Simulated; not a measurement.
# MnBi2Te4, PBE +U with spin-orbit coupling: a self-consistent calculation at fixed positions

Program: an electronic-structure code (development build), plane waves with its own PAW datasets. The cell matches entry 7210230 of the Crystallography Open Database, at 0.979 times its volume per atom.

## Input

Lengths are in Å, energies in eV and positions fractional. Keys for the starting density, mixing and convergence are left out.

```yaml
crystal:
  lattice:
    - [2.15159, 3.726659, 0.0]
    - [-2.15159, 3.726659, 0.0]
    - [0.0, -2.484439, 13.540732]
  atoms:
    - { symbol: Mn, position: [0.0, 0.0, 0.0], spin: 4.5, spin_axis: [0.0, -0.18047, 0.98358] }
    - { symbol: Bi, position: [0.4249, 0.4249, 0.2747] }
    - { symbol: Bi, position: [0.5751, 0.5751, 0.7253] }
    - { symbol: Te, position: [0.1333, 0.1333, 0.3999] }
    - { symbol: Te, position: [0.8667, 0.8667, 0.6001] }
    - { symbol: Te, position: [0.2944, 0.2944, 0.8832] }
    - { symbol: Te, position: [0.7056, 0.7056, 0.1168] }
kpoints:
  mp_grid: { grid: [5, 5, 2], shift: [0.5, 0.5, 0.5] }
magnetization:
  noncollinear: true
  spin_orbit: true
scf:
  occupations: { method: fermi_dirac }
hamiltonian:
  pseudopotentials: { kind: paw_fr }
  xc: pbe
  hubbard:
    projectors: all-electron-ortho-atomic
    sites: [{ species: Mn, l: d, u_eff: 3.48 }]
basis:
  ecutwfc: 420
```

## Result

- Free energy: -56706.6860 eV per cell, -8100.9551 eV per atom (its zero depends on the PAW datasets)
- Energy extrapolated to zero smearing: -56706.6773 eV per cell
- Valence electrons: 109
- k-points at the start of the run: 15
- Spin: spinor wavefunctions
- Total spin moment of the cell: about (0.0, 1.2, 4.8) μB

Electrons near each atom are the smooth valence density's integral over a sphere (radii in Å: Mn 1.40, Bi 1.40, Te 1.40). The spheres may overlap, only waves up to 11 Å⁻¹ are summed, and the values aren't ionic charges. The spin moments are the program's own, under a smooth weight round each atom that overlaps its neighbours', so an atom can show some of a neighbour's spin and they needn't add up to the total.

| Atom | Electrons | Spin moment (x, y, z), μB |
|---|---|---|
| Mn 1 | 13.77 | 0.00, 1.03, 4.05 |
| Bi 2 | 12.77 | 0.00, 0.01, 0.02 |
| Bi 3 | 12.77 | 0.00, 0.01, 0.02 |
| Te 4 | 14.07 | 0.00, 0.01, 0.02 |
| Te 5 | 14.07 | 0.00, 0.01, 0.02 |
| Te 6 | 14.14 | 0.00, 0.00, 0.00 |
| Te 7 | 14.14 | 0.00, 0.00, 0.00 |

Eigenvalues of the Hubbard occupation matrices (spin and orbital together):

- Mn 1 3d: 0.02 0.02 0.02 0.13 0.13 0.99 0.99 1.00 1.00 1.00

Long-wave Fourier components of the smooth valence density, as its integral over the cell times exp(-iG·r), in electrons:

| h k l | d, Å | Re | Im |
|---|---|---|---|
| 0 0 1 | 13.541 | 8.16 | 0.00 |
| 0 0 2 | 6.770 | 0.76 | 0.00 |
| 0 0 3 | 4.514 | 15.2 | 0.00 |
| 0 1 0 | 3.711 | 3.09 | 0.00 |
| 1 0 0 | 3.711 | 3.09 | 0.00 |
| 1 1 -1 | 3.711 | 3.09 | 0.00 |
| 0 1 -1 | 3.666 | 1.60 | 0.00 |
| 1 0 -1 | 3.666 | 1.60 | 0.00 |
| 1 1 0 | 3.666 | 1.60 | 0.00 |
| 0 1 1 | 3.498 | -5.95 | 0.00 |
| 1 0 1 | 3.498 | -5.95 | 0.00 |
| 1 1 -2 | 3.498 | -5.95 | 0.00 |
| 0 1 -2 | 3.387 | -7.30 | 0.00 |
| 1 0 -2 | 3.387 | -7.30 | 0.00 |

This state isn't known to be the ground state.
